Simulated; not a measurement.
# I6Si2, PBE: a self-consistent calculation at fixed positions

Program: an electronic-structure code (development build), plane waves with its own PAW datasets. The cell is strained, with displaced atoms. It was generated, and needn't be a real material.

## Input

Lengths are in Å, energies in eV and positions fractional. Keys for the starting density, mixing and convergence are left out.

```yaml
crystal:
  lattice:
    - [7.345115, -0.077238, -0.216614]
    - [-3.739448, 6.104563, 0.13474]
    - [-3.918674, 2.092137, 7.492209]
  atoms:
    - { symbol: I, position: [0.759029, 0.903246, 0.26628] }
    - { symbol: I, position: [0.090517, 0.549045, 0.283883] }
    - { symbol: I, position: [0.404409, 0.26308, 0.240141] }
    - { symbol: I, position: [0.216446, 0.070751, 0.749009] }
    - { symbol: I, position: [0.912555, 0.380828, 0.743016] }
    - { symbol: I, position: [0.588724, 0.767496, 0.748303] }
    - { symbol: Si, position: [0.05807, 0.954701, 0.146675] }
    - { symbol: Si, position: [0.960024, 0.056822, 0.851976] }
kpoints:
  mp_grid: { grid: [3, 3, 3], shift: [0.0, 0.5, 0.5] }
magnetization:
  spin_polarized: false
scf:
  occupations: { method: gaussian, width: 0.0895 }
  lower_state_search: "off"
hamiltonian:
  pseudopotentials: { kind: paw }
  xc: pbe
basis:
  ecutwfc: 420
```

## Result

- Free energy: -46350.7808 eV per cell, -5793.8476 eV per atom (its zero depends on the PAW datasets)
- Energy extrapolated to zero smearing: -46350.7808 eV per cell
- Valence electrons: 110
- k-points at the start of the run: 14
- Spin: not polarised

Electrons near each atom are the smooth valence density's integral over a sphere (radii in Å: I 1.40, Si 1.40). The spheres may overlap, only waves up to 11 Å⁻¹ are summed, and the values aren't ionic charges.

| Atom | Electrons |
|---|---|
| I 1 | 15.04 |
| I 2 | 15.03 |
| I 3 | 15.13 |
| I 4 | 15.14 |
| I 5 | 15.24 |
| I 6 | 15.14 |
| Si 7 | 3.44 |
| Si 8 | 4.02 |

Long-wave Fourier components of the smooth valence density, as its integral over the cell times exp(-iG·r), in electrons:

| h k l | d, Å | Re | Im |
|---|---|---|---|
| 0 0 1 | 7.365 | -0.94 | 0.42 |
| 1 -1 -1 | 6.182 | 9.28 | 0.37 |
| 1 0 0 | 5.914 | 9.44 | -0.73 |
| 0 1 0 | 5.837 | 6.15 | -3.61 |
| 1 0 -1 | 5.530 | 2.91 | -3.10 |
| 1 -1 0 | 5.369 | 8.94 | 8.14 |
| 0 1 1 | 5.334 | 5.90 | 4.35 |
| 1 -1 -2 | 4.283 | 0.25 | -3.43 |
| 0 1 -1 | 4.068 | 3.06 | -8.15 |
| 1 0 1 | 4.037 | -4.27 | 1.29 |
| 1 0 -2 | 3.684 | -2.39 | -4.78 |
| 0 0 2 | 3.683 | -69.8 | 4.42 |
| 2 -1 -1 | 3.667 | -33.1 | -1.58 |
| 0 1 2 | 3.585 | -6.23 | 1.22 |

This state isn't known to be the ground state.
